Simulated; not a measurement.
# Ga2H2SrRh, r2SCAN with spin-orbit coupling: a self-consistent calculation at fixed positions

Program: an electronic-structure code (development build), plane waves with its own PAW datasets. The cell is a crystal's, with a point defect. It was generated, and needn't be a real material.

## Input

Lengths are in Å, energies in eV and positions fractional. Keys for the starting density, mixing and convergence are left out.

```yaml
crystal:
  lattice:
    - [2.310053, 4.078942, 0.057698]
    - [-2.322333, 4.086032, 0.053474]
    - [0.004518, 0.068653, 4.961101]
  atoms:
    - { symbol: Ga, position: [0.329435, 0.339293, 0.468578] }
    - { symbol: Ga, position: [0.656988, 0.667457, 0.532578] }
    - { symbol: H, position: [0.345113, 0.332221, 0.10866] }
    - { symbol: H, position: [0.655836, 0.681698, 0.897947] }
    - { symbol: Sr, position: [0.003004, 0.988841, 0.00202] }
    - { symbol: Rh, position: [0.481475, 0.036103, 0.746149] }
kpoints:
  mp_grid: { grid: [5, 5, 4], shift: [0.5, 0.0, 0.5] }
magnetization:
  noncollinear: true
  spin_orbit: true
scf:
  occupations: { method: fermi_dirac }
hamiltonian:
  pseudopotentials: { kind: paw_fr }
  xc: r2scan
total_charge: 2
basis:
  ecutwfc: 500
```

## Result

- Free energy: -17580.2973 eV per cell, -2930.0495 eV per atom (its zero depends on the PAW datasets)
- Energy extrapolated to zero smearing: -17580.2784 eV per cell
- Valence electrons: 53
- k-points at the start of the run: 50
- Spin: spinor wavefunctions, with every site's spin moment under 0.01 μB

Electrons near each atom are the smooth valence density's integral over a sphere (radii in Å: Ga 1.40, H 0.66, Sr 1.40, Rh 1.40). The spheres may overlap, only waves up to 11 Å⁻¹ are summed, and the values aren't ionic charges.

| Atom | Electrons |
|---|---|
| Ga 1 | 13.37 |
| Ga 2 | 13.28 |
| H 3 | 0.62 |
| H 4 | 0.71 |
| Sr 5 | 8.00 |
| Rh 6 | 17.66 |

Long-wave Fourier components of the smooth valence density, as its integral over the cell times exp(-iG·r), in electrons:

| h k l | d, Å | Re | Im |
|---|---|---|---|
| 0 0 1 | 4.960 | -13.6 | 14.3 |
| 1 1 0 | 4.081 | -17.5 | 1.62 |
| 0 1 0 | 4.034 | 7.60 | -2.26 |
| 1 0 0 | 4.024 | -18.5 | -2.11 |
| 1 1 1 | 3.195 | 16.2 | -10.9 |
| 1 0 1 | 3.148 | 11.4 | -11.0 |
| 0 1 1 | 3.148 | 11.7 | 11.3 |
| 0 1 -1 | 3.111 | 14.7 | -10.6 |
| 1 1 -1 | 3.110 | 10.3 | 11.5 |
| 1 0 -1 | 3.102 | 16.4 | 11.6 |
| 0 0 2 | 2.480 | 9.86 | -1.03 |
| 1 2 0 | 2.349 | 12.0 | 2.92 |
| 2 1 0 | 2.343 | 28.1 | 1.10 |
| 1 -1 0 | 2.316 | 11.9 | -1.89 |

This state isn't known to be the ground state.
